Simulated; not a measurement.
# F12Ta2Ag, PBE: a self-consistent calculation at fixed positions

Program: an electronic-structure code (development build), plane waves with its own PAW datasets. The cell is disordered. It was generated, and needn't be a real material.

## Input

Lengths are in Å, energies in eV and positions fractional. Keys for the starting density, mixing and convergence are left out.

```yaml
crystal:
  lattice:
    - [6.346625, -0.298204, -0.762131]
    - [-0.169335, 6.04019, -0.0345]
    - [-0.374257, -0.081515, 6.534089]
  atoms:
    - { symbol: F, position: [0.333759, 0.193142, 0.597604] }
    - { symbol: F, position: [0.572739, 0.183758, 0.424783] }
    - { symbol: F, position: [0.557279, 0.848482, 0.475284] }
    - { symbol: F, position: [0.093121, 0.354048, 0.69169] }
    - { symbol: F, position: [0.689926, 0.394165, 0.145213] }
    - { symbol: F, position: [0.812025, 0.142093, 0.672986] }
    - { symbol: F, position: [0.588901, 0.710561, 0.121957] }
    - { symbol: F, position: [0.375982, 0.92797, 0.189672] }
    - { symbol: F, position: [0.321212, 0.54951, 0.577356] }
    - { symbol: F, position: [0.812666, 0.115369, 0.986282] }
    - { symbol: Ta, position: [0.996975, 0.863478, 0.388731] }
    - { symbol: Ta, position: [0.227981, 0.378498, 0.143513] }
    - { symbol: F, position: [0.165719, 0.020759, 0.820178] }
    - { symbol: F, position: [0.861469, 0.360652, 0.435607] }
    - { symbol: Ag, position: [0.74084, 0.571102, 0.772271] }
kpoints:
  mp_grid: { grid: [3, 3, 3], shift: [0.0, 0.0, 0.0] }
magnetization:
  spin_polarized: false
scf:
  occupations: { method: fermi_dirac }
  lower_state_search: "off"
hamiltonian:
  pseudopotentials: { kind: paw }
  xc: pbe
basis:
  ecutwfc: 420
```

## Result

- Free energy: -37117.1749 eV per cell, -2474.4783 eV per atom (its zero depends on the PAW datasets)
- Energy extrapolated to zero smearing: -37116.8388 eV per cell
- Valence electrons: 129
- k-points at the start of the run: 14
- Spin: not polarised

Electrons near each atom are the smooth valence density's integral over a sphere (radii in Å: F 0.96, Ta 1.40, Ag 1.40). The spheres may overlap, only waves up to 11 Å⁻¹ are summed, and the values aren't ionic charges.

| Atom | Electrons |
|---|---|
| F 1 | 6.43 |
| F 2 | 6.41 |
| F 3 | 6.46 |
| F 4 | 6.45 |
| F 5 | 6.47 |
| F 6 | 6.43 |
| F 7 | 6.48 |
| F 8 | 6.45 |
| F 9 | 6.47 |
| F 10 | 6.44 |
| Ta 11 | 10.14 |
| Ta 12 | 10.14 |
| F 13 | 6.48 |
| F 14 | 6.46 |
| Ag 15 | 17.58 |

Long-wave Fourier components of the smooth valence density, as its integral over the cell times exp(-iG·r), in electrons:

| h k l | d, Å | Re | Im |
|---|---|---|---|
| 0 0 1 | 6.441 | -13.7 | 4.91 |
| 1 0 0 | 6.281 | -2.24 | 13.4 |
| 0 1 0 | 6.024 | -6.65 | -12.3 |
| 1 0 -1 | 4.956 | 7.70 | -7.61 |
| 1 -1 0 | 4.527 | 5.68 | -0.55 |
| 0 1 -1 | 4.467 | -9.21 | 10.6 |
| 0 1 1 | 4.335 | 1.64 | -5.96 |
| 1 1 0 | 4.188 | -3.20 | -18.4 |
| 1 0 1 | 4.146 | -6.90 | 14.4 |
| 1 -1 -1 | 3.901 | 5.10 | -10.5 |
| 1 1 -1 | 3.757 | -8.09 | -8.93 |
| 1 -1 1 | 3.534 | 10.5 | 11.1 |
| 1 1 1 | 3.308 | 14.1 | -15.3 |
| 0 0 2 | 3.221 | -6.41 | -13.7 |

This state isn't known to be the ground state.
